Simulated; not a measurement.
# Si4Re4La2, PBE: a self-consistent calculation at fixed positions

Program: an electronic-structure code (development build), plane waves with its own PAW datasets. The cell is a slab in vacuum. It was generated, and needn't be a real material.

## Input

Lengths are in Å, energies in eV and positions fractional. Keys for the starting density, mixing and convergence are left out.

```yaml
crystal:
  lattice:
    - [10.595621, 0.0, 0.0]
    - [0.723717, 4.070562, 0.0]
    - [0.0, 0.0, 13.522871]
  atoms:
    - { symbol: Si, position: [0.308733, 0.591447, 0.100513] }
    - { symbol: Si, position: [0.762868, 0.37583, 0.20958] }
    - { symbol: Re, position: [0.617977, 0.955537, 0.206933] }
    - { symbol: Re, position: [0.446524, 0.043704, 0.09694] }
    - { symbol: Re, position: [0.604845, 0.429416, 0.058884] }
    - { symbol: Re, position: [0.495544, 0.52173, 0.237645] }
    - { symbol: La, position: [0.235321, 0.173858, 0.268439] }
    - { symbol: La, position: [0.827308, 0.84642, 0.020717] }
    - { symbol: Si, position: [0.084082, 0.74975, 0.152591] }
    - { symbol: Si, position: [0.981048, 0.223144, 0.162719] }
kpoints:
  mp_grid: { grid: [2, 5, 1], shift: [0.0, 0.5, 0.0] }
magnetization:
  spin_polarized: false
scf:
  occupations: { method: fermi_dirac }
  lower_state_search: "off"
hamiltonian:
  pseudopotentials: { kind: paw }
  xc: pbe
basis:
  ecutwfc: 420
```

## Result

- Free energy: -58508.3986 eV per cell, -5850.8399 eV per atom (its zero depends on the PAW datasets)
- Energy extrapolated to zero smearing: -58508.2156 eV per cell
- Valence electrons: 98
- k-points at the start of the run: 6
- Spin: not polarised

Electrons near each atom are the smooth valence density's integral over a sphere (radii in Å: Si 1.40, Re 1.40, La 1.40). The spheres may overlap, only waves up to 11 Å⁻¹ are summed, and the values aren't ionic charges.

| Atom | Electrons |
|---|---|
| Si 1 | 3.47 |
| Si 2 | 3.48 |
| Re 3 | 14.10 |
| Re 4 | 13.92 |
| Re 5 | 13.60 |
| Re 6 | 13.77 |
| La 7 | 8.25 |
| La 8 | 8.23 |
| Si 9 | 3.59 |
| Si 10 | 3.60 |

Long-wave Fourier components of the smooth valence density, as its integral over the cell times exp(-iG·r), in electrons:

| h k l | d, Å | Re | Im |
|---|---|---|---|
| 0 0 1 | 13.523 | 47.7 | -65.9 |
| 1 0 0 | 10.432 | -38.3 | 11.0 |
| 1 0 1 | 8.260 | -16.5 | 41.6 |
| 1 0 -1 | 8.260 | -19.1 | -15.3 |
| 0 0 2 | 6.761 | -14.5 | -40.9 |
| 1 0 2 | 5.674 | 16.0 | 28.5 |
| 1 0 -2 | 5.674 | 2.06 | -10.3 |
| 2 0 0 | 5.216 | 13.3 | -10.2 |
| 2 0 1 | 4.867 | -2.87 | -12.5 |
| 2 0 -1 | 4.867 | 18.7 | 9.78 |
| 0 0 3 | 4.508 | -7.18 | 0.12 |
| 1 0 3 | 4.138 | 9.05 | 2.84 |
| 1 0 -3 | 4.138 | 3.85 | 0.63 |
| 2 0 2 | 4.130 | -8.34 | -2.84 |

This state isn't known to be the ground state.
